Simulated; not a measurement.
# Ni2TiGa, a composed functional: a self-consistent calculation at fixed positions

Program: an electronic-structure code (development build), plane waves with its own PAW datasets. The cell is strained, with displaced atoms. It was generated, and needn't be a real material.

## Input

Lengths are in Å, energies in eV and positions fractional. Keys for the starting density, mixing and convergence are left out.

```yaml
crystal:
  lattice:
    - [0.000455, 2.933982, 2.933114]
    - [2.934164, 0.001625, 2.931945]
    - [2.934076, 2.932723, 0.001714]
  atoms:
    - { symbol: Ni, position: [0.238571, 0.239346, 0.278167] }
    - { symbol: Ni, position: [0.736526, 0.754442, 0.750804] }
    - { symbol: Ti, position: [0.492074, 0.514829, 0.478217] }
    - { symbol: Ga, position: [0.005662, 0.998581, 0.995512] }
kpoints:
  mp_grid: { grid: [5, 5, 5], shift: [0.0, 0.0, 0.0] }
magnetization:
  spin_polarized: false
scf:
  occupations: { method: fermi_dirac }
  lower_state_search: "off"
hamiltonian:
  pseudopotentials: { kind: paw }
  xc: { exchange: { rpw86: 0.56, b88: 0.44 }, correlation: pbe }
basis:
  ecutwfc: 420
```

## Result

- Free energy: -18037.3763 eV per cell, -4509.3441 eV per atom (its zero depends on the PAW datasets)
- Energy extrapolated to zero smearing: -18037.3202 eV per cell
- Valence electrons: 61
- k-points at the start of the run: 63
- Spin: not polarised

Electrons near each atom are the smooth valence density's integral over a sphere (radii in Å: Ni 1.38, Ti 1.40, Ga 1.40). The spheres may overlap, only waves up to 11 Å⁻¹ are summed, and the values aren't ionic charges.

| Atom | Electrons |
|---|---|
| Ni 1 | 18.02 |
| Ni 2 | 18.02 |
| Ti 3 | 11.28 |
| Ga 4 | 12.56 |

Long-wave Fourier components of the smooth valence density, as the integral over the cell of the density times exp(-iG·r), in electrons:

| h k l | d, Å | Re | Im |
|---|---|---|---|
| 1 1 1 | 3.388 | 3.04 | -0.73 |
| 1 0 0 | 3.387 | 1.52 | -0.76 |
| 0 1 0 | 3.385 | 3.11 | 0.86 |
| 0 0 1 | 3.385 | -0.70 | -0.60 |
| 0 1 1 | 2.934 | -10.8 | 2.59 |
| 1 0 1 | 2.933 | -10.8 | 1.63 |
| 1 1 0 | 2.932 | -10.7 | -3.20 |
| 2 1 1 | 2.074 | 33.5 | 2.30 |
| 1 1 2 | 2.074 | 33.3 | -0.45 |
| 1 2 1 | 2.074 | 33.6 | 0.64 |
| 1 -1 0 | 2.074 | 33.5 | 1.66 |
| 1 0 -1 | 2.074 | 33.3 | 2.74 |
| 0 1 -1 | 2.072 | 33.2 | 1.08 |
| 1 2 2 | 1.769 | 0.69 | -0.21 |

This state isn't known to be the ground state. Spin polarisation was switched off, and a magnetic state may lie much lower.
